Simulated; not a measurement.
# La6Ru6Pb3C3, r2SCAN: a self-consistent calculation at fixed positions

Program: an electronic-structure code (development build), plane waves with its own PAW datasets. The cell is a slab in vacuum. It was generated, and needn't be a real material.

## Input

Lengths are in Å, energies in eV and positions fractional. Keys for the starting density, mixing and convergence are left out.

```yaml
crystal:
  lattice:
    - [4.472753, 0.0, 0.0]
    - [-2.108777, -5.797158, 0.0]
    - [0.0, 0.0, 32.19306489]
  atoms:
    - { symbol: La, position: [0.946369, 0.922207, 0.36380843] }
    - { symbol: La, position: [0.29782, 0.532509, 0.53732116] }
    - { symbol: La, position: [0.601237, 0.146385, 0.71034942] }
    - { symbol: La, position: [0.302841, 0.753339, 0.26403202] }
    - { symbol: La, position: [0.649032, 0.383216, 0.4303817] }
    - { symbol: La, position: [0.025777, 0.984474, 0.60617689] }
    - { symbol: Ru, position: [0.022093, 0.170972, 0.27808616] }
    - { symbol: Ru, position: [0.335716, 0.809037, 0.45186124] }
    - { symbol: Ru, position: [0.791038, 0.452958, 0.61663507] }
    - { symbol: Ru, position: [0.181034, 0.468926, 0.35728638] }
    - { symbol: Ru, position: [0.551133, 0.047532, 0.51451762] }
    - { symbol: Ru, position: [0.910528, 0.707577, 0.6880496] }
    - { symbol: Pb, position: [0.648707, 0.343522, 0.30704532] }
    - { symbol: Pb, position: [0.952108, 0.94954, 0.47502595] }
    - { symbol: Pb, position: [0.288772, 0.560691, 0.66042842] }
    - { symbol: C, position: [0.319092, 0.681698, 0.39873345] }
    - { symbol: C, position: [0.683666, 0.278995, 0.56477618] }
    - { symbol: C, position: [0.990773, 0.870256, 0.73596798] }
kpoints:
  mp_grid: { grid: [4, 3, 1], shift: [0.0, 0.0, 0.0] }
magnetization:
  spin_polarized: false
scf:
  occupations: { method: fermi_dirac, width: 0.0382 }
  lower_state_search: "off"
hamiltonian:
  pseudopotentials: { kind: paw }
  xc: r2scan
efield:
  axis: 3
  dipole_correction: true
basis:
  ecutwfc: 500
```

## Result

- Free energy: -109445.7876 eV per cell, -6080.3215 eV per atom (its zero depends on the PAW datasets)
- Energy extrapolated to zero smearing: -109445.7623 eV per cell
- Valence electrons: 216
- k-points at the start of the run: 7
- Spin: not polarised

Electrons near each atom are the smooth valence density's integral over a sphere (radii in Å: La 1.40, Ru 1.40, Pb 1.40, C 1.06). The spheres may overlap, only waves up to 11 Å⁻¹ are summed, and the values aren't ionic charges.

| Atom | Electrons |
|---|---|
| La 1 | 8.15 |
| La 2 | 8.14 |
| La 3 | 8.07 |
| La 4 | 8.10 |
| La 5 | 8.13 |
| La 6 | 8.12 |
| Ru 7 | 15.10 |
| Ru 8 | 15.80 |
| Ru 9 | 15.37 |
| Ru 10 | 15.43 |
| Ru 11 | 15.37 |
| Ru 12 | 15.68 |
| Pb 13 | 12.29 |
| Pb 14 | 12.58 |
| Pb 15 | 12.46 |
| C 16 | 4.02 |
| C 17 | 3.66 |
| C 18 | 3.63 |

Long-wave Fourier components of the smooth valence density, as its integral over the cell times exp(-iG·r), in electrons:

| h k l | d, Å | Re | Im |
|---|---|---|---|
| 0 0 1 | 32.193 | -135 | -10.1 |
| 0 0 2 | 16.096 | -5.03 | 1.63 |
| 0 0 3 | 10.731 | 46.2 | 5.95 |
| 0 0 4 | 8.048 | 7.29 | 7.96 |
| 0 0 5 | 6.439 | -41.0 | -24.1 |
| 0 1 0 | 5.797 | -5.20 | 6.33 |
| 0 1 1 | 5.705 | -17.4 | -13.1 |
| 0 1 -1 | 5.705 | 17.8 | -2.11 |
| 0 1 2 | 5.454 | 22.7 | 17.5 |
| 0 1 -2 | 5.454 | 12.0 | 0.29 |
| 0 0 6 | 5.365 | 16.5 | 17.0 |
| 0 1 3 | 5.101 | -14.2 | -13.2 |
| 0 1 -3 | 5.101 | -67.2 | 2.22 |
| 0 1 4 | 4.704 | 5.95 | 3.00 |

This state isn't known to be the ground state.
